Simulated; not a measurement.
# O, PBE: a self-consistent calculation at fixed positions

Program: an electronic-structure code (development build), plane waves with its own PAW datasets. The system is an isolated atom, molecule or cluster in a periodic box.

## Input

Lengths are in Å, energies in eV and positions fractional. Keys for the starting density, mixing and convergence are left out.

```yaml
crystal:
  lattice:
    - [8.190593, 0.0, 0.0]
    - [0.0, 8.539401, 0.0]
    - [0.0, 0.0, 7.254446]
  atoms:
    - { symbol: O, position: [0.912043, 0.055746, 0.344507] }
kpoints:
  mp_grid: { grid: [1, 1, 1], shift: [0.0, 0.0, 0.0] }
magnetization:
  spin_polarized: false
scf:
  occupations: { method: fermi_dirac }
  lower_state_search: "off"
hamiltonian:
  pseudopotentials: { kind: paw }
  xc: pbe
basis:
  ecutwfc: 420
```

## Result

- Free energy: -560.3385 eV per cell, -560.3385 eV per atom (its zero depends on the PAW datasets)
- Energy extrapolated to zero smearing: -560.1475 eV per cell
- Valence electrons: 6
- k-points at the start of the run: 1
- Spin: not polarised

Electrons near each atom are the smooth valence density's integral over a sphere (radii in Å: O 0.95). The spheres may overlap, only waves up to 11 Å⁻¹ are summed, and the values aren't ionic charges.

| Atom | Electrons |
|---|---|
| O 1 | 5.00 |

Long-wave Fourier components of the smooth valence density, as its integral over the cell times exp(-iG·r), in electrons:

| h k l | d, Å | Re | Im |
|---|---|---|---|
| 0 1 0 | 8.539 | 5.37 | -1.96 |
| 1 0 0 | 8.191 | 4.84 | 2.99 |
| 0 0 1 | 7.254 | -3.14 | -4.65 |
| 1 1 0 | 5.911 | 5.32 | 1.09 |
| 1 -1 0 | 5.911 | 3.36 | 4.26 |
| 0 1 1 | 5.529 | -4.34 | -3.14 |
| 0 1 -1 | 5.529 | -1.29 | 5.19 |
| 1 0 1 | 5.431 | -0.22 | -5.33 |
| 1 0 -1 | 5.431 | -4.86 | 2.20 |
| 1 1 1 | 4.582 | -1.94 | -4.71 |
| 1 1 -1 | 4.582 | -3.64 | 3.56 |
| 1 -1 1 | 4.582 | 1.55 | -4.85 |
| 1 -1 -1 | 4.582 | -5.08 | 0.38 |
| 0 2 0 | 4.270 | 3.80 | -3.21 |

This state isn't known to be the ground state.
